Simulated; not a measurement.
# F2Ba2O2Pd, PBEsol with spin-orbit coupling: a self-consistent calculation at fixed positions

Program: an electronic-structure code (development build), plane waves with its own PAW datasets. The cell is strained, with displaced atoms. It was generated, and needn't be a real material.

## Input

Lengths are in Å, energies in eV and positions fractional. Keys for the starting density, mixing and convergence are left out.

```yaml
crystal:
  lattice:
    - [-0.096208, 4.120281, 0.110742]
    - [4.097878, -0.096208, 0.033776]
    - [1.943536, 1.824168, -6.651899]
  atoms:
    - { symbol: F, position: [0.778431, 0.272615, 0.497566] }
    - { symbol: F, position: [0.221503, 0.70895, 0.482113] }
    - { symbol: Ba, position: [0.380444, 0.376992, 0.26268] }
    - { symbol: Ba, position: [0.604468, 0.628292, 0.724989] }
    - { symbol: O, position: [0.515348, 0.008177, 0.981411] }
    - { symbol: O, position: [0.008329, 0.513417, 0.980179] }
    - { symbol: Pd, position: [0.000173, 0.967558, 0.00887], spin: 1, spin_axis: [0.27121, 0.25456, -0.92825] }
kpoints:
  mp_grid: { grid: [5, 5, 3], shift: [0.0, 0.5, 0.5] }
magnetization:
  noncollinear: true
  spin_orbit: true
scf:
  occupations: { method: fermi_dirac }
hamiltonian:
  pseudopotentials: { kind: paw_fr }
  xc: pbesol
basis:
  ecutwfc: 420
```

## Result

- Free energy: -21372.6092 eV per cell, -3053.2299 eV per atom (its zero depends on the PAW datasets)
- Energy extrapolated to zero smearing: -21372.5855 eV per cell
- Valence electrons: 64
- k-points at the start of the run: 75
- Spin: spinor wavefunctions, with every site's spin moment under 0.01 μB

Electrons near each atom are the smooth valence density's integral over a sphere (radii in Å: F 0.96, Ba 1.40, O 0.95, Pd 1.40). The spheres may overlap, only waves up to 11 Å⁻¹ are summed, and the values aren't ionic charges.

| Atom | Electrons |
|---|---|
| F 1 | 6.71 |
| F 2 | 6.72 |
| Ba 3 | 7.47 |
| Ba 4 | 7.46 |
| O 5 | 5.62 |
| O 6 | 5.65 |
| Pd 7 | 17.51 |

Long-wave Fourier components of the smooth valence density, as the integral over the cell of the density times exp(-iG·r), in electrons:

| h k l | d, Å | Re | Im |
|---|---|---|---|
| 0 0 1 | 6.716 | 12.4 | -0.46 |
| 1 0 0 | 3.994 | 7.93 | -0.14 |
| 0 1 0 | 3.937 | 3.62 | 2.94 |
| 0 1 1 | 3.896 | 10.1 | 2.34 |
| 1 0 1 | 3.872 | 5.10 | -1.21 |
| 0 0 2 | 3.358 | 25.0 | 1.74 |
| 1 0 -1 | 3.116 | 15.9 | 0.97 |
| 0 1 -1 | 3.050 | 18.6 | 2.88 |
| 0 1 2 | 2.994 | 14.1 | 0.87 |
| 1 -1 0 | 2.973 | -1.87 | -1.24 |
| 1 0 2 | 2.948 | 20.2 | 0.09 |
| 1 1 1 | 2.835 | -1.29 | 1.06 |
| 1 -1 -1 | 2.745 | 12.6 | -1.80 |
| 1 -1 1 | 2.692 | 11.2 | -3.77 |

This state isn't known to be the ground state.
